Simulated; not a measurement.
# Pr2Sr2Cu2S6, a composed functional: a self-consistent calculation at fixed positions

Program: an electronic-structure code (development build), plane waves with its own PAW datasets. The cell is a known structure type with other elements put in, at an estimated volume. It was generated, and needn't be a real material.

## Input

Lengths are in Å, energies in eV and positions fractional. Keys for the starting density, mixing and convergence are left out.

```yaml
crystal:
  lattice:
    - [3.96179, 0.0, 0.0]
    - [1.980895, -6.539488, 0.0]
    - [0.0, 0.0, -10.18758]
  atoms:
    - { symbol: Pr, position: [0.0, 0.0, 0.0] }
    - { symbol: Pr, position: [0.0, 0.0, 0.5] }
    - { symbol: Sr, position: [0.74764, 0.50472, 0.75] }
    - { symbol: Sr, position: [0.25236, 0.49528, 0.25] }
    - { symbol: Cu, position: [0.47116, 0.05768, 0.75] }
    - { symbol: Cu, position: [0.52884, 0.94232, 0.25] }
    - { symbol: S, position: [0.3642, 0.2716, 0.9342] }
    - { symbol: S, position: [0.6358, 0.7284, 0.4342] }
    - { symbol: S, position: [0.6358, 0.7284, 0.0658] }
    - { symbol: S, position: [0.3642, 0.2716, 0.5658] }
    - { symbol: S, position: [0.0755, 0.849, 0.75] }
    - { symbol: S, position: [0.9245, 0.151, 0.25] }
kpoints:
  mp_grid: { grid: [5, 3, 2], shift: [0.5, 0.5, 0.5] }
magnetization:
  spin_polarized: false
scf:
  occupations: { method: fermi_dirac }
  lower_state_search: standard
hamiltonian:
  pseudopotentials: { kind: paw }
  xc: { exchange: r2scan, correlation: pbe }
basis:
  ecutwfc: 500
```

## Result

- Free energy: -39722.2260 eV per cell, -3310.1855 eV per atom (its zero depends on the PAW datasets)
- Energy extrapolated to zero smearing: -39721.9676 eV per cell
- Valence electrons: 120
- k-points at the start of the run: 8
- Spin: not polarised

Electrons near each atom are the smooth valence density's integral over a sphere (radii in Å: Pr 1.40, Sr 1.40, Cu 1.40, S 1.32). The spheres may overlap, only waves up to 11 Å⁻¹ are summed, and the values aren't ionic charges.

| Atom | Electrons |
|---|---|
| Pr 1 | 10.51 |
| Pr 2 | 10.51 |
| Sr 3 | 7.98 |
| Sr 4 | 7.98 |
| Cu 5 | 18.70 |
| Cu 6 | 18.70 |
| S 7 | 5.48 |
| S 8 | 5.48 |
| S 9 | 5.48 |
| S 10 | 5.48 |
| S 11 | 5.55 |
| S 12 | 5.55 |

Long-wave Fourier components of the smooth valence density, as the integral over the cell of the density times exp(-iG·r), in electrons:

| h k l | d, Å | Re | Im |
|---|---|---|---|
| 0 1 0 | 6.540 | 41.4 | 0.00 |
| 0 1 1 | 5.503 | 11.8 | 0.00 |
| 0 1 -1 | 5.503 | -11.8 | 0.00 |
| 0 0 2 | 5.094 | -26.5 | 0.00 |
| 0 1 2 | 4.019 | -8.47 | 0.00 |
| 0 1 -2 | 4.019 | -8.47 | 0.00 |
| 1 0 0 | 3.792 | -19.9 | 0.00 |
| 1 1 0 | 3.792 | -19.9 | 0.00 |
| 1 0 1 | 3.554 | 2.00 | 0.00 |
| 1 0 -1 | 3.554 | -2.00 | 0.00 |
| 1 1 1 | 3.554 | -2.00 | 0.00 |
| 1 1 -1 | 3.554 | 2.00 | 0.00 |
| 0 2 0 | 3.270 | 31.4 | 0.00 |
| 0 2 1 | 3.113 | 13.5 | 0.00 |

This state isn't known to be the ground state. Spin polarisation was switched off, and a magnetic state may lie much lower.
